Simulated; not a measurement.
# PbCs2Cl6, r2SCAN: a self-consistent calculation at fixed positions

Program: an electronic-structure code (development build), plane waves with its own PAW datasets. The cell is a known structure type with other elements put in, then strained and with its atoms displaced. It was generated, and needn't be a real material.

## Input

Lengths are in Å, energies in eV and positions fractional. Keys for the starting density, mixing and convergence are left out.

```yaml
crystal:
  lattice:
    - [-0.03233, 5.215732, 5.144609]
    - [5.247299, -0.016612, 5.128891]
    - [5.15625, 5.108965, 0.074437]
  atoms:
    - { symbol: Pb, position: [0.015952, 0.953805, 0.00708] }
    - { symbol: Cs, position: [0.28443, 0.267462, 0.232276] }
    - { symbol: Cs, position: [0.752464, 0.733234, 0.787625] }
    - { symbol: Cl, position: [0.692398, 0.27824, 0.240785] }
    - { symbol: Cl, position: [0.142096, 0.762849, 0.296566] }
    - { symbol: Cl, position: [0.269017, 0.741516, 0.742429] }
    - { symbol: Cl, position: [0.784755, 0.256847, 0.71328] }
    - { symbol: Cl, position: [0.26775, 0.208016, 0.743965] }
    - { symbol: Cl, position: [0.762086, 0.759464, 0.210569] }
kpoints:
  mp_grid: { grid: [3, 3, 3], shift: [0.0, 0.5, 0.5] }
magnetization:
  spin_polarized: false
scf:
  occupations: { method: fermi_dirac, width: 0.0257 }
  lower_state_search: "off"
hamiltonian:
  pseudopotentials: { kind: paw }
  xc: r2scan
basis:
  ecutwfc: 500
```

## Result

- Free energy: -29806.4891 eV per cell, -3311.8321 eV per atom (its zero depends on the PAW datasets)
- Energy extrapolated to zero smearing: -29806.4891 eV per cell
- Valence electrons: 74
- k-points at the start of the run: 14
- Spin: not polarised

Electrons near each atom are the smooth valence density's integral over a sphere (radii in Å: Pb 1.40, Cs 1.40, Cl 1.28). The spheres may overlap, only waves up to 11 Å⁻¹ are summed, and the values aren't ionic charges.

| Atom | Electrons |
|---|---|
| Pb 1 | 12.15 |
| Cs 2 | 6.70 |
| Cs 3 | 6.70 |
| Cl 4 | 6.20 |
| Cl 5 | 6.36 |
| Cl 6 | 6.22 |
| Cl 7 | 6.16 |
| Cl 8 | 6.18 |
| Cl 9 | 6.30 |

Long-wave Fourier components of the smooth valence density, as the integral over the cell of the density times exp(-iG·r), in electrons:

| h k l | d, Å | Re | Im |
|---|---|---|---|
| 1 0 0 | 6.019 | 12.0 | 0.04 |
| 0 1 0 | 5.994 | 10.3 | 3.23 |
| 1 1 1 | 5.971 | 15.7 | 2.08 |
| 0 0 1 | 5.856 | 11.8 | -0.29 |
| 0 1 1 | 5.217 | 8.87 | 5.28 |
| 1 0 1 | 5.169 | 10.0 | 0.83 |
| 1 1 0 | 5.099 | 9.12 | 5.60 |
| 1 -1 0 | 3.716 | 9.24 | -9.95 |
| 1 2 1 | 3.668 | 7.47 | 0.26 |
| 2 1 1 | 3.663 | 9.17 | -3.14 |
| 1 1 2 | 3.629 | 7.53 | -0.93 |
| 1 0 -1 | 3.625 | 5.89 | 2.22 |
| 0 1 -1 | 3.598 | 7.67 | 2.93 |
| 0 2 1 | 3.162 | 12.4 | 4.11 |

This state isn't known to be the ground state.
